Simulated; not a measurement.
# Tb2Al6, PBE: a self-consistent calculation at fixed positions

Program: an electronic-structure code (development build), plane waves with its own PAW datasets. The cell is a known structure type with other elements put in, at an estimated volume. It was generated, and needn't be a real material.

## Input

Lengths are in Å, energies in eV and positions fractional. Keys for the starting density, mixing and convergence are left out.

```yaml
crystal:
  lattice:
    - [4.277325, 0.0, 4.277325]
    - [0.0, 4.277325, 0.0]
    - [4.277325, 0.0, -4.277325]
  atoms:
    - { symbol: Tb, position: [0.0, 0.0, 0.0], spin: 6.0 }
    - { symbol: Tb, position: [0.5, 0.0, 0.5], spin: 6.0 }
    - { symbol: Al, position: [0.25, 0.5, 0.75] }
    - { symbol: Al, position: [0.75, 0.5, 0.25] }
    - { symbol: Al, position: [0.0, 0.0, 0.5] }
    - { symbol: Al, position: [0.5, 0.0, 0.0] }
    - { symbol: Al, position: [0.25, 0.5, 0.25] }
    - { symbol: Al, position: [0.75, 0.5, 0.75] }
kpoints:
  mp_grid: { grid: [3, 4, 3], shift: [0.5, 0.5, 0.5] }
magnetization:
  spin_polarized: true
scf:
  occupations: { method: fermi_dirac }
hamiltonian:
  pseudopotentials: { kind: paw }
  xc: pbe
basis:
  ecutwfc: 420
```

## Result

- Free energy: -23115.9610 eV per cell, -2889.4951 eV per atom (its zero depends on the PAW datasets)
- Energy extrapolated to zero smearing: -23115.7521 eV per cell
- Valence electrons: 56
- k-points at the start of the run: 6
- Spin: collinear
- Total spin moment of the cell: about 11.5 μB

Electrons near each atom are the smooth valence density's integral over a sphere (radii in Å: Tb 1.40, Al 1.40). The spheres may overlap, only waves up to 11 Å⁻¹ are summed, and the values aren't ionic charges. The spin moments are the program's own, from other spheres that don't overlap.

| Atom | Electrons | Spin moment, μB |
|---|---|---|
| Tb 1 | 16.95 | 5.90 |
| Tb 2 | 16.95 | 5.90 |
| Al 3 | 2.03 | -0.04 |
| Al 4 | 2.03 | -0.04 |
| Al 5 | 2.03 | -0.05 |
| Al 6 | 2.03 | -0.05 |
| Al 7 | 2.03 | -0.04 |
| Al 8 | 2.03 | -0.04 |

Long-wave Fourier components of the smooth valence density, as its integral over the cell times exp(-iG·r), in electrons:

| h k l | d, Å | Re | Im |
|---|---|---|---|
| 0 1 0 | 4.277 | 26.2 | 0.00 |
| 1 0 1 | 4.277 | 26.2 | 0.00 |
| 1 0 -1 | 4.277 | 26.2 | 0.00 |
| 0 0 2 | 3.025 | 22.0 | 0.00 |
| 1 1 1 | 3.025 | 22.0 | 0.00 |
| 1 1 -1 | 3.025 | 22.0 | 0.00 |
| 1 -1 1 | 3.025 | 22.0 | 0.00 |
| 1 -1 -1 | 3.025 | 22.0 | 0.00 |
| 2 0 0 | 3.025 | 22.0 | 0.00 |
| 0 1 2 | 2.470 | 19.8 | 0.00 |
| 0 1 -2 | 2.470 | 19.8 | 0.00 |
| 2 1 0 | 2.470 | 19.8 | 0.00 |
| 2 -1 0 | 2.470 | 19.8 | 0.00 |
| 0 2 0 | 2.139 | 16.0 | 0.00 |

This state isn't known to be the ground state. An open f shell has many self-consistent states, and a run often ends in a higher one.
